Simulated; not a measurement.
# Ni4H4Sn4Li4, r2SCAN +U: a self-consistent calculation at fixed positions

Program: an electronic-structure code (development build), plane waves with its own PAW datasets. The cell is a known structure type with other elements put in, then strained and with its atoms displaced. It was generated, and needn't be a real material.

## Input

Lengths are in Å, energies in eV and positions fractional. Keys for the starting density, mixing and convergence are left out.

```yaml
crystal:
  lattice:
    - [6.73437, 0.119156, -0.040133]
    - [0.139043, 7.744569, 0.01738]
    - [-0.024386, 0.00905, 4.070166]
  atoms:
    - { symbol: Ni, position: [0.787359, 0.899621, 0.245714] }
    - { symbol: Ni, position: [0.199167, 0.102558, 0.697087] }
    - { symbol: Ni, position: [0.707077, 0.40895, 0.734193] }
    - { symbol: Ni, position: [0.298936, 0.589133, 0.205639] }
    - { symbol: H, position: [0.423653, 0.066662, 0.748198] }
    - { symbol: H, position: [0.565741, 0.926635, 0.275195] }
    - { symbol: H, position: [0.083082, 0.576911, 0.282348] }
    - { symbol: H, position: [0.927764, 0.435535, 0.782851] }
    - { symbol: Sn, position: [0.668435, 0.577068, 0.270396] }
    - { symbol: Sn, position: [0.331742, 0.425866, 0.752652] }
    - { symbol: Sn, position: [0.832962, 0.089315, 0.738542] }
    - { symbol: Sn, position: [0.183457, 0.919216, 0.250685] }
    - { symbol: Li, position: [0.002296, 0.290619, 0.234069] }
    - { symbol: Li, position: [0.996183, 0.693958, 0.718003] }
    - { symbol: Li, position: [0.478599, 0.807753, 0.734632] }
    - { symbol: Li, position: [0.493873, 0.211453, 0.222092] }
kpoints:
  mp_grid: { grid: [3, 3, 5], shift: [0.0, 0.5, 0.5] }
magnetization:
  spin_polarized: false
scf:
  occupations: { method: fermi_dirac }
  lower_state_search: "off"
hamiltonian:
  pseudopotentials: { kind: paw }
  xc: r2scan
  hubbard:
    projectors: all-electron-ortho-atomic
    sites: [{ species: Ni, l: d, u_eff: 6.63 }]
basis:
  ecutwfc: 500
```

## Result

- Free energy: -48410.4329 eV per cell, -3025.6521 eV per atom (its zero depends on the PAW datasets)
- Energy extrapolated to zero smearing: -48410.3563 eV per cell
- Valence electrons: 144
- k-points at the start of the run: 23
- Spin: not polarised

Electrons near each atom are the smooth valence density's integral over a sphere (radii in Å: Ni 1.38, H 0.66, Sn 1.40, Li 1.40). The spheres may overlap, only waves up to 11 Å⁻¹ are summed, and the values aren't ionic charges.

| Atom | Electrons |
|---|---|
| Ni 1 | 17.97 |
| Ni 2 | 18.13 |
| Ni 3 | 18.20 |
| Ni 4 | 18.25 |
| H 5 | 0.66 |
| H 6 | 0.67 |
| H 7 | 0.67 |
| H 8 | 0.66 |
| Sn 9 | 12.43 |
| Sn 10 | 12.48 |
| Sn 11 | 12.38 |
| Sn 12 | 12.36 |
| Li 13 | 2.67 |
| Li 14 | 2.64 |
| Li 15 | 2.66 |
| Li 16 | 2.63 |

Eigenvalues of the Hubbard occupation matrices (for one spin):

- Ni 1 3d: 0.78 0.92 0.94 0.97 0.97
- Ni 2 3d: 0.79 0.93 0.94 0.96 0.96
- Ni 3 3d: 0.79 0.93 0.93 0.96 0.97
- Ni 4 3d: 0.79 0.93 0.93 0.96 0.97

Long-wave Fourier components of the smooth valence density, as its integral over the cell times exp(-iG·r), in electrons:

| h k l | d, Å | Re | Im |
|---|---|---|---|
| 0 1 0 | 7.741 | -2.14 | -0.82 |
| 1 0 0 | 6.731 | -1.36 | -0.53 |
| 1 1 0 | 5.171 | 27.5 | -2.36 |
| 1 -1 0 | 4.992 | 28.2 | 1.50 |
| 0 0 1 | 4.070 | -4.00 | -0.24 |
| 0 2 0 | 3.870 | 37.8 | -0.66 |
| 0 1 1 | 3.610 | 39.0 | 3.13 |
| 0 1 -1 | 3.595 | -49.9 | 6.01 |
| 1 0 -1 | 3.502 | -1.91 | -4.06 |
| 1 0 1 | 3.464 | -2.74 | 0.18 |
| 1 2 0 | 3.408 | -28.5 | -3.16 |
| 2 0 0 | 3.365 | -59.1 | 0.64 |
| 1 -2 0 | 3.305 | 23.5 | 1.65 |
| 1 1 -1 | 3.208 | -16.1 | 6.96 |

This state isn't known to be the ground state.
